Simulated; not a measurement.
# Ge12Rh4, PBE: a self-consistent calculation at fixed positions

Program: an electronic-structure code (development build), plane waves with its own PAW datasets. The cell is disordered. It was generated, and needn't be a real material.

## Input

Lengths are in Å, energies in eV and positions fractional. Keys for the starting density, mixing and convergence are left out.

```yaml
crystal:
  lattice:
    - [5.842178, -0.550026, -0.535834]
    - [0.851378, 7.569666, -0.147584]
    - [-1.416868, 0.616873, 6.235201]
  atoms:
    - { symbol: Ge, position: [0.289864, 0.640043, 0.725677] }
    - { symbol: Ge, position: [0.244203, 0.947189, 0.362257] }
    - { symbol: Ge, position: [0.162398, 0.51848, 0.043022] }
    - { symbol: Ge, position: [0.904537, 0.438701, 0.377352] }
    - { symbol: Ge, position: [0.155121, 0.322188, 0.738004] }
    - { symbol: Ge, position: [0.774745, 0.678986, 0.915895] }
    - { symbol: Ge, position: [0.036079, 0.224978, 0.152208] }
    - { symbol: Ge, position: [0.586371, 0.721221, 0.509153] }
    - { symbol: Rh, position: [0.752178, 0.08435, 0.352202] }
    - { symbol: Rh, position: [0.746998, 0.202323, 0.746508] }
    - { symbol: Rh, position: [0.568588, 0.394574, 0.013565] }
    - { symbol: Rh, position: [0.379831, 0.412941, 0.455057] }
    - { symbol: Ge, position: [0.349898, 0.091214, 0.026292] }
    - { symbol: Ge, position: [0.886091, 0.761564, 0.306904] }
    - { symbol: Ge, position: [0.441507, 0.768701, 0.098487] }
    - { symbol: Ge, position: [0.487937, 0.930786, 0.76079] }
kpoints:
  mp_grid: { grid: [3, 3, 3], shift: [0.5, 0.5, 0.5] }
magnetization:
  spin_polarized: false
scf:
  occupations: { method: fermi_dirac }
  lower_state_search: "off"
hamiltonian:
  pseudopotentials: { kind: paw }
  xc: pbe
basis:
  ecutwfc: 420
```

## Result

- Free energy: -77143.8096 eV per cell, -4821.4881 eV per atom (its zero depends on the PAW datasets)
- Energy extrapolated to zero smearing: -77143.6546 eV per cell
- Valence electrons: 236
- k-points at the start of the run: 14
- Spin: not polarised

Electrons near each atom are the smooth valence density's integral over a sphere (radii in Å: Ge 1.40, Rh 1.40). The spheres may overlap, only waves up to 11 Å⁻¹ are summed, and the values aren't ionic charges.

| Atom | Electrons |
|---|---|
| Ge 1 | 13.27 |
| Ge 2 | 13.15 |
| Ge 3 | 13.34 |
| Ge 4 | 13.15 |
| Ge 5 | 13.26 |
| Ge 6 | 13.24 |
| Ge 7 | 13.25 |
| Ge 8 | 13.32 |
| Rh 9 | 16.12 |
| Rh 10 | 16.13 |
| Rh 11 | 16.36 |
| Rh 12 | 16.21 |
| Ge 13 | 13.25 |
| Ge 14 | 13.26 |
| Ge 15 | 13.38 |
| Ge 16 | 13.34 |

Long-wave Fourier components of the smooth valence density, as its integral over the cell times exp(-iG·r), in electrons:

| h k l | d, Å | Re | Im |
|---|---|---|---|
| 0 1 0 | 7.603 | -15.0 | -5.62 |
| 0 0 1 | 6.083 | 7.86 | -11.0 |
| 1 0 0 | 5.587 | -21.7 | -3.81 |
| 1 0 -1 | 4.976 | -10.6 | 12.1 |
| 0 1 1 | 4.899 | -2.89 | -13.7 |
| 0 1 -1 | 4.614 | -8.79 | 3.00 |
| 1 1 0 | 4.586 | -11.9 | -11.7 |
| 1 -1 0 | 4.422 | -10.2 | 28.6 |
| 1 -1 -1 | 4.195 | 13.4 | -0.30 |
| 1 1 -1 | 4.133 | -4.33 | -6.57 |
| 0 2 0 | 3.801 | -14.3 | 1.76 |
| 1 0 1 | 3.587 | -0.74 | -30.9 |
| 1 1 1 | 3.322 | -15.5 | -9.10 |
| 0 2 1 | 3.317 | 1.14 | -27.8 |

This state isn't known to be the ground state.
